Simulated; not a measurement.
# K2FeF6Na, PBE: a self-consistent calculation at fixed positions

Program: an electronic-structure code (development build), plane waves with its own PAW datasets. The cell is a known structure type with other elements put in, at an estimated volume. It was generated, and needn't be a real material.

## Input

Lengths are in Å, energies in eV and positions fractional. Keys for the starting density, mixing and convergence are left out.

```yaml
crystal:
  lattice:
    - [0.0, 4.16136417, 4.16136417]
    - [4.16136417, 0.0, 4.16136417]
    - [4.16136417, 4.16136417, 0.0]
  atoms:
    - { symbol: K, position: [0.25, 0.25, 0.25] }
    - { symbol: K, position: [0.75, 0.75, 0.75] }
    - { symbol: Fe, position: [0.0, 0.0, 0.0], spin: 4.0 }
    - { symbol: F, position: [0.7769, 0.2231, 0.2231] }
    - { symbol: F, position: [0.2231, 0.7769, 0.2231] }
    - { symbol: F, position: [0.2231, 0.7769, 0.7769] }
    - { symbol: F, position: [0.7769, 0.2231, 0.7769] }
    - { symbol: F, position: [0.2231, 0.2231, 0.7769] }
    - { symbol: F, position: [0.7769, 0.7769, 0.2231] }
    - { symbol: Na, position: [0.5, 0.5, 0.5] }
kpoints:
  mp_grid: { grid: [4, 4, 4], shift: [0.0, 0.0, 0.0] }
magnetization:
  spin_polarized: true
scf:
  occupations: { method: gaussian, width: 0.094 }
hamiltonian:
  pseudopotentials: { kind: paw }
  xc: pbe
basis:
  ecutwfc: 420
```

## Result

- Free energy: -13901.6722 eV per cell, -1390.1672 eV per atom (its zero depends on the PAW datasets)
- Energy extrapolated to zero smearing: -13901.6722 eV per cell
- Valence electrons: 85
- k-points at the start of the run: 8
- Spin: collinear
- Total spin moment of the cell: about 5.0 μB

Electrons near each atom are the smooth valence density's integral over a sphere (radii in Å: K 1.40, Fe 1.40, F 0.96, Na 1.40). The spheres may overlap, only waves up to 11 Å⁻¹ are summed, and the values aren't ionic charges. The spin moments are the program's own, from other spheres that don't overlap.

| Atom | Electrons | Spin moment, μB |
|---|---|---|
| K 1 | 7.80 | 0.00 |
| K 2 | 7.80 | 0.00 |
| Fe 3 | 17.00 | 3.83 |
| F 4 | 6.75 | 0.11 |
| F 5 | 6.75 | 0.11 |
| F 6 | 6.75 | 0.11 |
| F 7 | 6.75 | 0.11 |
| F 8 | 6.75 | 0.11 |
| F 9 | 6.75 | 0.11 |
| Na 10 | 8.41 | 0.01 |

Long-wave Fourier components of the smooth valence density, as its integral over the cell times exp(-iG·r), in electrons:

| h k l | d, Å | Re | Im |
|---|---|---|---|
| 1 1 1 | 4.805 | 12.3 | 0.00 |
| 0 0 1 | 4.805 | 12.3 | 0.00 |
| 0 1 0 | 4.805 | 12.3 | 0.00 |
| 1 0 0 | 4.805 | 12.3 | 0.00 |
| 0 1 1 | 4.161 | 20.8 | 0.00 |
| 1 0 1 | 4.161 | 20.8 | 0.00 |
| 1 1 0 | 4.161 | 20.8 | 0.00 |
| 0 1 -1 | 2.942 | 17.9 | 0.00 |
| 1 0 -1 | 2.942 | 17.9 | 0.00 |
| 1 1 2 | 2.942 | 17.9 | 0.00 |
| 1 2 1 | 2.942 | 17.9 | 0.00 |
| 1 -1 0 | 2.942 | 17.9 | 0.00 |
| 2 1 1 | 2.942 | 17.9 | 0.00 |
| 2 2 1 | 2.509 | 2.39 | 0.00 |

This state isn't known to be the ground state.
